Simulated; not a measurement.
# Na2O8V2Tb2, r2SCAN: a self-consistent calculation at fixed positions

Program: an electronic-structure code (development build), plane waves with its own PAW datasets. The cell is a known structure type with other elements put in, at an estimated volume. It was generated, and needn't be a real material.

## Input

Lengths are in Å, energies in eV and positions fractional. Keys for the starting density, mixing and convergence are left out.

```yaml
crystal:
  lattice:
    - [2.991859, 4.725197, 0.0]
    - [2.991859, -4.725197, 0.0]
    - [0.0, 0.0, -7.274404]
  atoms:
    - { symbol: Na, position: [0.5, 0.5, 0.0] }
    - { symbol: Na, position: [0.5, 0.5, 0.5] }
    - { symbol: O, position: [0.25, 0.75, 0.44] }
    - { symbol: O, position: [0.75, 0.25, 0.94] }
    - { symbol: O, position: [0.75, 0.25, 0.56] }
    - { symbol: O, position: [0.25, 0.75, 0.06] }
    - { symbol: O, position: [0.71, 0.82, 0.75] }
    - { symbol: O, position: [0.29, 0.18, 0.25] }
    - { symbol: O, position: [0.82, 0.71, 0.25] }
    - { symbol: O, position: [0.18, 0.29, 0.75] }
    - { symbol: V, position: [0.848, 0.152, 0.75] }
    - { symbol: V, position: [0.152, 0.848, 0.25] }
    - { symbol: Tb, position: [0.17, 0.83, 0.75] }
    - { symbol: Tb, position: [0.83, 0.17, 0.25] }
kpoints:
  mp_grid: { grid: [4, 4, 3], shift: [0.5, 0.5, 0.0] }
magnetization:
  spin_polarized: false
scf:
  occupations: { method: cold, width: 0.0229 }
hamiltonian:
  pseudopotentials: { kind: paw }
  xc: r2scan
basis:
  ecutwfc: 500
```

## Result

- Free energy: -33278.6693 eV per cell, -2377.0478 eV per atom (its zero depends on the PAW datasets)
- Energy extrapolated to zero smearing: -33278.6675 eV per cell
- Valence electrons: 130
- k-points at the start of the run: 24 (the crystal's symmetry wasn't imposed)
- Spin: not polarised

Electrons near each atom are the smooth valence density's integral over a sphere (radii in Å: Na 1.40, O 0.95, V 1.40, Tb 1.40). The spheres may overlap, only waves up to 11 Å⁻¹ are summed, and the values aren't ionic charges.

| Atom | Electrons |
|---|---|
| Na 1 | 8.33 |
| Na 2 | 8.33 |
| O 3 | 5.79 |
| O 4 | 5.79 |
| O 5 | 5.79 |
| O 6 | 5.79 |
| O 7 | 5.77 |
| O 8 | 5.77 |
| O 9 | 5.77 |
| O 10 | 5.77 |
| V 11 | 15.56 |
| V 12 | 15.56 |
| Tb 13 | 16.78 |
| Tb 14 | 16.78 |

Long-wave Fourier components of the smooth valence density, as its integral over the cell times exp(-iG·r), in electrons:

| h k l | d, Å | Re | Im |
|---|---|---|---|
| 0 1 0 | 5.056 | 13.3 | 0.00 |
| 1 0 0 | 5.056 | 13.3 | 0.00 |
| 1 -1 0 | 4.725 | -12.5 | 0.00 |
| 0 1 1 | 4.151 | -0.29 | 0.00 |
| 0 1 -1 | 4.151 | 0.29 | 0.00 |
| 1 0 1 | 4.151 | 0.29 | 0.00 |
| 1 0 -1 | 4.151 | -0.29 | 0.00 |
| 1 -1 1 | 3.963 | -8.09 | 0.00 |
| 1 -1 -1 | 3.963 | 8.09 | 0.00 |
| 0 0 2 | 3.637 | -35.9 | 0.00 |
| 1 1 0 | 2.992 | 53.5 | 0.00 |
| 0 1 2 | 2.953 | -35.5 | 0.00 |
| 0 1 -2 | 2.953 | -35.5 | 0.00 |
| 1 0 2 | 2.953 | -35.5 | 0.00 |

This state isn't known to be the ground state.
